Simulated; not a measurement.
# RbZn4As3, a composed functional: a self-consistent calculation at fixed positions

Program: an electronic-structure code (development build), plane waves with its own PAW datasets. The cell is strained, with displaced atoms. It was generated, and needn't be a real material.

## Input

Lengths are in Å, energies in eV and positions fractional. Keys for the starting density, mixing and convergence are left out.

```yaml
crystal:
  lattice:
    - [4.255174, 0.016784, -0.019987]
    - [0.016784, 4.185285, -0.001728]
    - [-0.049615, -0.00429, 10.477791]
  atoms:
    - { symbol: Rb, position: [0.979517, 0.972718, 0.48996] }
    - { symbol: Zn, position: [0.991012, 0.52317, 0.156676] }
    - { symbol: Zn, position: [0.469333, 0.007397, 0.16433] }
    - { symbol: Zn, position: [0.991555, 0.481041, 0.83496] }
    - { symbol: Zn, position: [0.493023, 0.02492, 0.841043] }
    - { symbol: As, position: [0.495941, 0.502787, 0.293901] }
    - { symbol: As, position: [0.50794, 0.486265, 0.69996] }
    - { symbol: As, position: [0.020299, 0.027945, 0.003464] }
kpoints:
  mp_grid: { grid: [4, 4, 2], shift: [0.0, 0.0, 0.5] }
magnetization:
  spin_polarized: false
scf:
  occupations: { method: fermi_dirac, width: 0.051 }
  lower_state_search: "off"
hamiltonian:
  pseudopotentials: { kind: paw }
  xc:
    exchange: { pbe: { weight: 1.0, kappa: 0.961, mu: 0.1803 } }
    correlation: pbe
basis:
  ecutwfc: 420
```

## Result

- Free energy: -30972.8754 eV per cell, -3871.6094 eV per atom (its zero depends on the PAW datasets)
- Energy extrapolated to zero smearing: -30972.8746 eV per cell
- Valence electrons: 102
- k-points at the start of the run: 16
- Spin: not polarised

Electrons near each atom are the smooth valence density's integral over a sphere (radii in Å: Rb 1.40, Zn 1.40, As 1.40). The spheres may overlap, only waves up to 11 Å⁻¹ are summed, and the values aren't ionic charges.

| Atom | Electrons |
|---|---|
| Rb 1 | 7.47 |
| Zn 2 | 11.21 |
| Zn 3 | 11.26 |
| Zn 4 | 11.18 |
| Zn 5 | 11.19 |
| As 6 | 14.16 |
| As 7 | 14.11 |
| As 8 | 14.17 |

Long-wave Fourier components of the smooth valence density, as its integral over the cell times exp(-iG·r), in electrons:

| h k l | d, Å | Re | Im |
|---|---|---|---|
| 0 0 1 | 10.477 | 22.2 | -0.88 |
| 0 0 2 | 5.239 | -20.4 | -0.73 |
| 1 0 0 | 4.255 | -6.40 | -1.73 |
| 0 1 0 | 4.185 | -6.60 | -3.67 |
| 1 0 -1 | 3.955 | 15.2 | -2.77 |
| 1 0 1 | 3.929 | 11.1 | -3.09 |
| 0 1 -1 | 3.888 | 8.70 | -2.61 |
| 0 1 1 | 3.886 | 17.0 | -4.51 |
| 0 0 3 | 3.493 | -12.7 | -1.19 |
| 1 0 -2 | 3.318 | 33.9 | -0.41 |
| 1 0 2 | 3.288 | 32.2 | -0.45 |
| 0 1 -2 | 3.271 | 30.3 | -1.03 |
| 0 1 2 | 3.269 | 34.5 | 1.59 |
| 1 1 0 | 2.996 | 0.46 | -2.33 |

This state isn't known to be the ground state.
